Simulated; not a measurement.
# Ta2O6Ag2, HSE06: a self-consistent calculation at fixed positions

Program: an electronic-structure code (development build), plane waves with its own PAW datasets. The cell matches entry 8103400 of the Crystallography Open Database, at 1.018 times its volume per atom.

## Input

Lengths are in Å, energies in eV and positions fractional. Keys for the starting density, mixing and convergence are left out.

```yaml
crystal:
  lattice:
    - [5.562045, 0.0, 0.0]
    - [-2.781023, 4.816878, 0.0]
    - [0.0, -3.211248, 4.600044]
  atoms:
    - { symbol: Ta, position: [0.0, 0.0, 0.0] }
    - { symbol: Ta, position: [0.5, 0.0, 0.5] }
    - { symbol: O, position: [0.8108, 0.5117, 0.753] }
    - { symbol: O, position: [0.2413, 0.0521, 0.753] }
    - { symbol: O, position: [0.7009, 0.9422, 0.753] }
    - { symbol: O, position: [0.7413, 0.9422, 0.253] }
    - { symbol: O, position: [0.2009, 0.5117, 0.253] }
    - { symbol: O, position: [0.3108, 0.0521, 0.253] }
    - { symbol: Ag, position: [0.2492, 0.4984, 0.7476] }
    - { symbol: Ag, position: [0.7492, 0.4984, 0.2476] }
kpoints:
  mp_grid: { grid: [2, 3, 2], shift: [0, 0, 0] }
magnetization:
  spin_polarized: false
scf:
  occupations: { method: fermi_dirac }
hamiltonian:
  pseudopotentials: { kind: paw }
  xc: hse06
basis:
  ecutwfc: 420
```

## Result

The hybrid ran on the mesh above. Its free energy and density were then corrected to a 4×5×4 mesh, by adding the change that a PBE run showed between the two meshes.

- Free energy: -38461.9496 eV per cell, -3846.1950 eV per atom (its zero depends on the PAW datasets)
- Valence electrons: 100
- k-points at the start of the run: 8
- Spin: not polarised

Electrons near each atom are the smooth valence density's integral over a sphere (radii in Å: Ta 1.40, O 0.95, Ag 1.40). The spheres may overlap, only waves up to 11 Å⁻¹ are summed, and the values aren't ionic charges.

| Atom | Electrons |
|---|---|
| Ta 1 | 11.69 |
| Ta 2 | 11.69 |
| O 3 | 5.80 |
| O 4 | 5.80 |
| O 5 | 5.80 |
| O 6 | 5.80 |
| O 7 | 5.80 |
| O 8 | 5.80 |
| Ag 9 | 17.85 |
| Ag 10 | 17.85 |

Long-wave Fourier components of the smooth valence density, as its integral over the cell times exp(-iG·r), in electrons:

| h k l | d, Å | Re | Im |
|---|---|---|---|
| 0 1 0 | 3.950 | -4.22 | 0.84 |
| 1 0 -1 | 3.950 | -4.22 | -0.84 |
| 1 -1 1 | 3.950 | -4.22 | 0.84 |
| 0 1 -2 | 2.805 | 28.2 | -1.76 |
| 1 0 1 | 2.805 | 28.2 | 1.76 |
| 1 -1 -1 | 2.805 | 28.2 | -1.76 |
| 1 1 -1 | 2.781 | 26.1 | 0.00 |
| 1 -2 1 | 2.781 | 26.1 | 0.00 |
| 2 -1 0 | 2.781 | 26.1 | 0.00 |
| 1 1 0 | 2.380 | -9.81 | 0.20 |
| 1 1 -2 | 2.380 | 9.81 | 0.20 |
| 1 -2 0 | 2.380 | 9.81 | 0.20 |
| 1 -2 2 | 2.380 | -9.81 | 0.20 |
| 2 -1 1 | 2.380 | 9.81 | -0.20 |

This state isn't known to be the ground state.
